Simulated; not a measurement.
# Cu4O8YBa2, a composed functional: a self-consistent calculation at fixed positions

Program: an electronic-structure code (development build), plane waves with its own PAW datasets. The cell matches entry 1540332 of the Crystallography Open Database, at 0.979 times its volume per atom.

## Input

Lengths are in Å, energies in eV and positions fractional. Keys for the starting density, mixing and convergence are left out.

```yaml
crystal:
  lattice:
    - [-3.82707665, 0.0, 0.0]
    - [0.0, -1.92047806, 13.28714789]
    - [0.0, 1.92047806, 13.28714789]
  atoms:
    - { symbol: Cu, position: [0.0, 0.0668, 0.0668] }
    - { symbol: Cu, position: [0.0, 0.9332, 0.9332] }
    - { symbol: O, position: [0.0, 0.5538, 0.5538] }
    - { symbol: O, position: [0.0, 0.4462, 0.4462] }
    - { symbol: Cu, position: [0.0, 0.21316, 0.21316] }
    - { symbol: Cu, position: [0.0, 0.78684, 0.78684] }
    - { symbol: "Y", position: [0.5, 0.0, 0.0] }
    - { symbol: O, position: [0.0, 0.14375, 0.14375] }
    - { symbol: O, position: [0.0, 0.85625, 0.85625] }
    - { symbol: O, position: [0.5, 0.05418, 0.05418] }
    - { symbol: O, position: [0.5, 0.94582, 0.94582] }
    - { symbol: O, position: [0.0, 0.71619, 0.71619] }
    - { symbol: O, position: [0.0, 0.28381, 0.28381] }
    - { symbol: Ba, position: [0.5, 0.63154, 0.63154] }
    - { symbol: Ba, position: [0.5, 0.36846, 0.36846] }
kpoints:
  mp_grid: { grid: [5, 5, 5], shift: [0.5, 0.0, 0.0] }
magnetization:
  spin_polarized: false
scf:
  occupations: { method: methfessel_paxton, width: 0.0306 }
  lower_state_search: "off"
hamiltonian:
  pseudopotentials: { kind: paw }
  xc:
    exchange: { pbe: { weight: 1.0, kappa: 1.24, mu: 0.2149 } }
    correlation: pbesol
basis:
  ecutwfc: 420
```

## Result

- Free energy: -46851.5301 eV per cell, -3123.4353 eV per atom (its zero depends on the PAW datasets)
- Energy extrapolated to zero smearing: -46851.5301 eV per cell
- Valence electrons: 155
- k-points at the start of the run: 27
- Spin: not polarised

Electrons near each atom are the smooth valence density's integral over a sphere (radii in Å: Cu 1.40, O 0.95, Y 1.40, Ba 1.40). The spheres may overlap, only waves up to 11 Å⁻¹ are summed, and the values aren't ionic charges.

| Atom | Electrons |
|---|---|
| Cu 1 | 19.56 |
| Cu 2 | 19.56 |
| O 3 | 5.65 |
| O 4 | 5.65 |
| Cu 5 | 19.46 |
| Cu 6 | 19.46 |
| Y 7 | 13.27 |
| O 8 | 5.70 |
| O 9 | 5.70 |
| O 10 | 6.35 |
| O 11 | 6.35 |
| O 12 | 5.67 |
| O 13 | 5.67 |
| Ba 14 | 7.46 |
| Ba 15 | 7.46 |

Long-wave Fourier components of the smooth valence density, as its integral over the cell times exp(-iG·r), in electrons:

| h k l | d, Å | Re | Im |
|---|---|---|---|
| 0 1 1 | 13.287 | 5.30 | 0.00 |
| 0 2 2 | 6.644 | 13.4 | 0.00 |
| 0 3 3 | 4.429 | -28.1 | 0.00 |
| 1 0 0 | 3.827 | 67.8 | 0.00 |
| 0 0 1 | 3.801 | 40.0 | 0.00 |
| 0 1 0 | 3.801 | 40.0 | 0.00 |
| 1 1 1 | 3.678 | -23.7 | 0.00 |
| 1 -1 -1 | 3.678 | -23.7 | 0.00 |
| 0 1 2 | 3.524 | -0.12 | 0.00 |
| 0 2 1 | 3.524 | -0.12 | 0.00 |
| 0 4 4 | 3.322 | -37.0 | 0.00 |
| 1 2 2 | 3.316 | 14.9 | 0.00 |
| 1 -2 -2 | 3.316 | 14.9 | 0.00 |
| 0 3 2 | 3.113 | 11.8 | 0.00 |

This state isn't known to be the ground state.
